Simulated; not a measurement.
# Zr2Ir6, PBEsol: a self-consistent calculation at fixed positions

Program: an electronic-structure code (development build), plane waves with its own PAW datasets. The cell is strained, with displaced atoms. It was generated, and needn't be a real material.

## Input

Lengths are in Å, energies in eV and positions fractional. Keys for the starting density, mixing and convergence are left out.

```yaml
crystal:
  lattice:
    - [3.94163, -0.0081, -3.92012]
    - [-0.00321, 3.957406, 0.004889]
    - [3.973973, 0.001679, 3.952462]
  atoms:
    - { symbol: Zr, position: [0.017804, 0.971915, 0.981573] }
    - { symbol: Zr, position: [0.486383, 0.006569, 0.483272] }
    - { symbol: Ir, position: [0.237538, 0.509437, 0.766317] }
    - { symbol: Ir, position: [0.726827, 0.500634, 0.25932] }
    - { symbol: Ir, position: [0.028689, 0.004843, 0.493638] }
    - { symbol: Ir, position: [0.527698, 0.98359, 0.027113] }
    - { symbol: Ir, position: [0.262283, 0.474246, 0.263109] }
    - { symbol: Ir, position: [0.749309, 0.504638, 0.735439] }
kpoints:
  mp_grid: { grid: [3, 5, 3], shift: [0.0, 0.5, 0.5] }
magnetization:
  spin_polarized: false
scf:
  occupations: { method: fermi_dirac }
  lower_state_search: "off"
hamiltonian:
  pseudopotentials: { kind: paw }
  xc: pbesol
basis:
  ecutwfc: 420
```

## Result

- Free energy: -79055.9456 eV per cell, -9881.9932 eV per atom (its zero depends on the PAW datasets)
- Energy extrapolated to zero smearing: -79055.8493 eV per cell
- Valence electrons: 126
- k-points at the start of the run: 23
- Spin: not polarised

Electrons near each atom are the smooth valence density's integral over a sphere (radii in Å: Zr 1.40, Ir 1.40). The spheres may overlap, only waves up to 11 Å⁻¹ are summed, and the values aren't ionic charges.

| Atom | Electrons |
|---|---|
| Zr 1 | 10.44 |
| Zr 2 | 10.64 |
| Ir 3 | 16.19 |
| Ir 4 | 16.22 |
| Ir 5 | 16.19 |
| Ir 6 | 16.20 |
| Ir 7 | 16.28 |
| Ir 8 | 16.07 |

Long-wave Fourier components of the smooth valence density, as its integral over the cell times exp(-iG·r), in electrons:

| h k l | d, Å | Re | Im |
|---|---|---|---|
| 0 0 1 | 5.605 | -2.10 | -2.97 |
| 1 0 0 | 5.559 | -2.19 | -2.04 |
| 1 0 1 | 3.958 | -8.21 | 9.02 |
| 0 1 0 | 3.957 | -9.09 | 1.10 |
| 1 0 -1 | 3.936 | -8.55 | -4.93 |
| 0 1 1 | 3.234 | -1.58 | 0.70 |
| 0 1 -1 | 3.232 | 3.67 | 5.25 |
| 1 -1 0 | 3.228 | 3.06 | -1.63 |
| 1 1 0 | 3.220 | -0.11 | -1.29 |
| 0 0 2 | 2.802 | -7.92 | 2.92 |
| 1 -1 1 | 2.801 | -7.36 | 2.44 |
| 1 1 1 | 2.796 | -7.30 | 6.30 |
| 1 -1 -1 | 2.794 | -8.16 | 6.82 |
| 1 1 -1 | 2.787 | -7.32 | 3.25 |

This state isn't known to be the ground state.
